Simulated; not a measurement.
# MgSr, r2SCAN: a self-consistent calculation at fixed positions

Program: an electronic-structure code (development build), plane waves with its own PAW datasets. The cell matches entry 1522615 of the Crystallography Open Database, at 1.016 times its volume per atom.

## Input

Lengths are in Å, energies in eV and positions fractional. Keys for the starting density, mixing and convergence are left out.

```yaml
crystal:
  lattice:
    - [3.928908, 0.0, 0.0]
    - [0.0, 3.928908, 0.0]
    - [0.0, 0.0, 3.928908]
  atoms:
    - { symbol: Mg, position: [0.0, 0.0, 0.0] }
    - { symbol: Sr, position: [0.5, 0.5, 0.5] }
kpoints:
  mp_grid: { grid: [5, 5, 5], shift: [0.5, 0.5, 0.5] }
magnetization:
  spin_polarized: false
scf:
  occupations: { method: methfessel_paxton, width: 0.136 }
  lower_state_search: "off"
hamiltonian:
  pseudopotentials: { kind: paw }
  xc: r2scan
basis:
  ecutwfc: 500
```

## Result

- Free energy: -5481.3410 eV per cell, -2740.6705 eV per atom (its zero depends on the PAW datasets)
- Energy extrapolated to zero smearing: -5481.3403 eV per cell
- Valence electrons: 20
- k-points at the start of the run: 10
- Spin: not polarised

Electrons near each atom are the smooth valence density's integral over a sphere (radii in Å: Mg 1.40, Sr 1.40). The spheres may overlap, only waves up to 11 Å⁻¹ are summed, and the values aren't ionic charges.

| Atom | Electrons |
|---|---|
| Mg 1 | 8.89 |
| Sr 2 | 8.08 |

Long-wave Fourier components of the smooth valence density, as its integral over the cell times exp(-iG·r), in electrons:

| h k l | d, Å | Re | Im |
|---|---|---|---|
| 0 0 1 | 3.929 | 1.92 | 0.00 |
| 0 1 0 | 3.929 | 1.92 | 0.00 |
| 1 0 0 | 3.929 | 1.92 | 0.00 |
| 0 1 1 | 2.778 | 11.0 | 0.00 |
| 0 1 -1 | 2.778 | 11.0 | 0.00 |
| 1 0 1 | 2.778 | 11.0 | 0.00 |
| 1 0 -1 | 2.778 | 11.0 | 0.00 |
| 1 1 0 | 2.778 | 11.0 | 0.00 |
| 1 -1 0 | 2.778 | 11.0 | 0.00 |
| 1 1 1 | 2.268 | 3.02 | 0.00 |
| 1 1 -1 | 2.268 | 3.02 | 0.00 |
| 1 -1 1 | 2.268 | 3.02 | 0.00 |
| 1 -1 -1 | 2.268 | 3.02 | 0.00 |
| 0 0 2 | 1.964 | 7.94 | 0.00 |

This state isn't known to be the ground state.
